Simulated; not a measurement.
# Li15Cl16, r2SCAN: a self-consistent calculation at fixed positions

Program: an electronic-structure code (development build), plane waves with its own PAW datasets. The cell is a crystal's, with a point defect. It was generated, and needn't be a real material.

## Input

Lengths are in Å, energies in eV and positions fractional. Keys for the starting density, mixing and convergence are left out.

```yaml
crystal:
  lattice:
    - [-5.09793774, 5.09793774, 5.09793774]
    - [5.09793774, -5.09793774, 5.09793774]
    - [5.09793774, 5.09793774, -5.09793774]
  atoms:
    - { symbol: Li, position: [0.0, 0.25, 0.75] }
    - { symbol: Li, position: [0.0, 0.5, 0.5] }
    - { symbol: Li, position: [0.0, 0.75, 0.25] }
    - { symbol: Li, position: [0.25, 0.0, 0.75] }
    - { symbol: Li, position: [0.25, 0.25, 0.5] }
    - { symbol: Li, position: [0.25, 0.5, 0.25] }
    - { symbol: Li, position: [0.25, 0.75, 0.0] }
    - { symbol: Li, position: [0.5, 0.0, 0.5] }
    - { symbol: Li, position: [0.5, 0.25, 0.25] }
    - { symbol: Li, position: [0.5, 0.5, 0.0] }
    - { symbol: Li, position: [0.5, 0.75, 0.75] }
    - { symbol: Li, position: [0.75, 0.0, 0.25] }
    - { symbol: Li, position: [0.75, 0.25, 0.0] }
    - { symbol: Li, position: [0.75, 0.5, 0.75] }
    - { symbol: Li, position: [0.75, 0.75, 0.5] }
    - { symbol: Cl, position: [0.5, 0.5, 0.5] }
    - { symbol: Cl, position: [0.5, 0.75, 0.25] }
    - { symbol: Cl, position: [0.5, 0.0, 0.0] }
    - { symbol: Cl, position: [0.5, 0.25, 0.75] }
    - { symbol: Cl, position: [0.75, 0.5, 0.25] }
    - { symbol: Cl, position: [0.741140588, 0.741140588, 0.0], spin: 0.1667 }
    - { symbol: Cl, position: [0.741140588, 0.0, 0.741140588], spin: 0.1667 }
    - { symbol: Cl, position: [0.75, 0.25, 0.5] }
    - { symbol: Cl, position: [0.0, 0.5, 0.0] }
    - { symbol: Cl, position: [0.0, 0.741140588, 0.741140588], spin: 0.1667 }
    - { symbol: Cl, position: [0.0, 0.0, 0.5] }
    - { symbol: Cl, position: [0.0, 0.258859412, 0.258859412], spin: 0.1667 }
    - { symbol: Cl, position: [0.25, 0.5, 0.75] }
    - { symbol: Cl, position: [0.25, 0.75, 0.5] }
    - { symbol: Cl, position: [0.258859412, 0.0, 0.258859412], spin: 0.1667 }
    - { symbol: Cl, position: [0.258859412, 0.258859412, 0.0], spin: 0.1667 }
kpoints:
  mp_grid: { grid: [3, 3, 3], shift: [0.0, 0.0, 0.0] }
magnetization:
  spin_polarized: true
scf:
  occupations: { method: gaussian, width: 0.0235 }
hamiltonian:
  pseudopotentials: { kind: paw }
  xc: r2scan
basis:
  ecutwfc: 500
```

## Result

- Free energy: -20474.2331 eV per cell, -660.4591 eV per atom (its zero depends on the PAW datasets)
- Energy extrapolated to zero smearing: -20474.2314 eV per cell
- Valence electrons: 157
- k-points at the start of the run: 4
- Spin: collinear, with every site's spin moment under 0.01 μB

Electrons near each atom are the smooth valence density's integral over a sphere (radii in Å: Li 1.40, Cl 1.28). The spheres may overlap, only waves up to 11 Å⁻¹ are summed, and the values aren't ionic charges.

| Atom | Electrons |
|---|---|
| Li 1 | 2.66 |
| Li 2 | 2.75 |
| Li 3 | 2.66 |
| Li 4 | 2.66 |
| Li 5 | 2.66 |
| Li 6 | 2.66 |
| Li 7 | 2.66 |
| Li 8 | 2.75 |
| Li 9 | 2.66 |
| Li 10 | 2.75 |
| Li 11 | 2.66 |
| Li 12 | 2.66 |
| Li 13 | 2.66 |
| Li 14 | 2.66 |
| Li 15 | 2.66 |
| Cl 16 | 6.28 |
| Cl 17 | 6.28 |
| Cl 18 | 6.28 |
| Cl 19 | 6.28 |
| Cl 20 | 6.28 |
| Cl 21 | 6.24 |
| Cl 22 | 6.24 |
| Cl 23 | 6.28 |
| Cl 24 | 6.28 |
| Cl 25 | 6.24 |
| Cl 26 | 6.28 |
| Cl 27 | 6.24 |
| Cl 28 | 6.28 |
| Cl 29 | 6.28 |
| Cl 30 | 6.24 |
| Cl 31 | 6.24 |

Long-wave Fourier components of the smooth valence density, as its integral over the cell times exp(-iG·r), in electrons:

| h k l | d, Å | Re | Im |
|---|---|---|---|
| 1 0 -1 | 7.210 | -3.93 | 0.00 |
| 1 -1 0 | 7.210 | -3.93 | 0.00 |
| 0 0 1 | 7.210 | -3.93 | 0.00 |
| 0 1 0 | 7.210 | -3.93 | 0.00 |
| 0 1 -1 | 7.210 | -3.93 | 0.00 |
| 1 0 0 | 7.210 | -3.93 | 0.00 |
| 1 1 -1 | 5.098 | -2.10 | 0.00 |
| 1 -1 1 | 5.098 | -2.10 | 0.00 |
| 1 -1 -1 | 5.098 | -2.10 | 0.00 |
| 2 -1 -1 | 4.162 | -3.16 | 0.00 |
| 0 1 1 | 4.162 | -3.16 | 0.00 |
| 0 1 -2 | 4.162 | -3.16 | 0.00 |
| 0 2 -1 | 4.162 | -3.16 | 0.00 |
| 1 0 1 | 4.162 | -3.16 | 0.00 |

This state isn't known to be the ground state.
